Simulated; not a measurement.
# PtK2Br6, PBE: a self-consistent calculation at fixed positions

Program: an electronic-structure code (development build), plane waves with its own PAW datasets. The cell is strained, with displaced atoms. It was generated, and needn't be a real material.

## Input

Lengths are in Å, energies in eV and positions fractional. Keys for the starting density, mixing and convergence are left out.

```yaml
crystal:
  lattice:
    - [-0.065437, 5.176523, 5.019939]
    - [4.884191, 0.035871, 4.91863]
    - [4.903454, 5.094477, 0.016608]
  atoms:
    - { symbol: Pt, position: [0.991484, 0.999064, 0.993543] }
    - { symbol: K, position: [0.240542, 0.212203, 0.26546] }
    - { symbol: K, position: [0.736514, 0.752734, 0.765049] }
    - { symbol: Br, position: [0.783389, 0.204417, 0.244969] }
    - { symbol: Br, position: [0.242749, 0.715338, 0.284802] }
    - { symbol: Br, position: [0.242577, 0.772921, 0.754688] }
    - { symbol: Br, position: [0.753246, 0.249097, 0.770012] }
    - { symbol: Br, position: [0.217307, 0.24142, 0.777288] }
    - { symbol: Br, position: [0.733796, 0.794725, 0.217284] }
kpoints:
  mp_grid: { grid: [3, 3, 3], shift: [0.5, 0.5, 0.0] }
magnetization:
  spin_polarized: false
scf:
  occupations: { method: fermi_dirac }
  lower_state_search: "off"
hamiltonian:
  pseudopotentials: { kind: paw }
  xc: pbe
basis:
  ecutwfc: 420
```

## Result

- Free energy: -32304.7402 eV per cell, -3589.4156 eV per atom (its zero depends on the PAW datasets)
- Energy extrapolated to zero smearing: -32304.7381 eV per cell
- Valence electrons: 78
- k-points at the start of the run: 14
- Spin: not polarised

Electrons near each atom are the smooth valence density's integral over a sphere (radii in Å: Pt 1.40, K 1.40, Br 1.40). The spheres may overlap, only waves up to 11 Å⁻¹ are summed, and the values aren't ionic charges.

| Atom | Electrons |
|---|---|
| Pt 1 | 17.54 |
| K 2 | 7.82 |
| K 3 | 7.81 |
| Br 4 | 6.33 |
| Br 5 | 6.02 |
| Br 6 | 6.29 |
| Br 7 | 6.17 |
| Br 8 | 6.25 |
| Br 9 | 6.28 |

Long-wave Fourier components of the smooth valence density, as its integral over the cell times exp(-iG·r), in electrons:

| h k l | d, Å | Re | Im |
|---|---|---|---|
| 1 0 0 | 5.869 | 17.6 | 0.72 |
| 1 1 1 | 5.766 | 16.3 | 1.27 |
| 0 0 1 | 5.744 | 17.2 | 0.67 |
| 0 1 0 | 5.712 | 20.2 | 0.18 |
| 1 0 1 | 5.116 | 10.8 | 4.32 |
| 1 1 0 | 4.959 | 11.1 | -0.89 |
| 0 1 1 | 4.926 | 11.1 | -1.80 |
| 2 1 1 | 3.603 | 16.1 | 1.73 |
| 1 -1 0 | 3.564 | 16.3 | 3.89 |
| 1 1 2 | 3.533 | 16.0 | 3.85 |
| 1 0 -1 | 3.525 | 16.1 | 3.02 |
| 0 1 -1 | 3.520 | 16.5 | 1.23 |
| 1 2 1 | 3.466 | 15.7 | 3.86 |
| 2 0 1 | 3.098 | 12.0 | 1.28 |

This state isn't known to be the ground state.
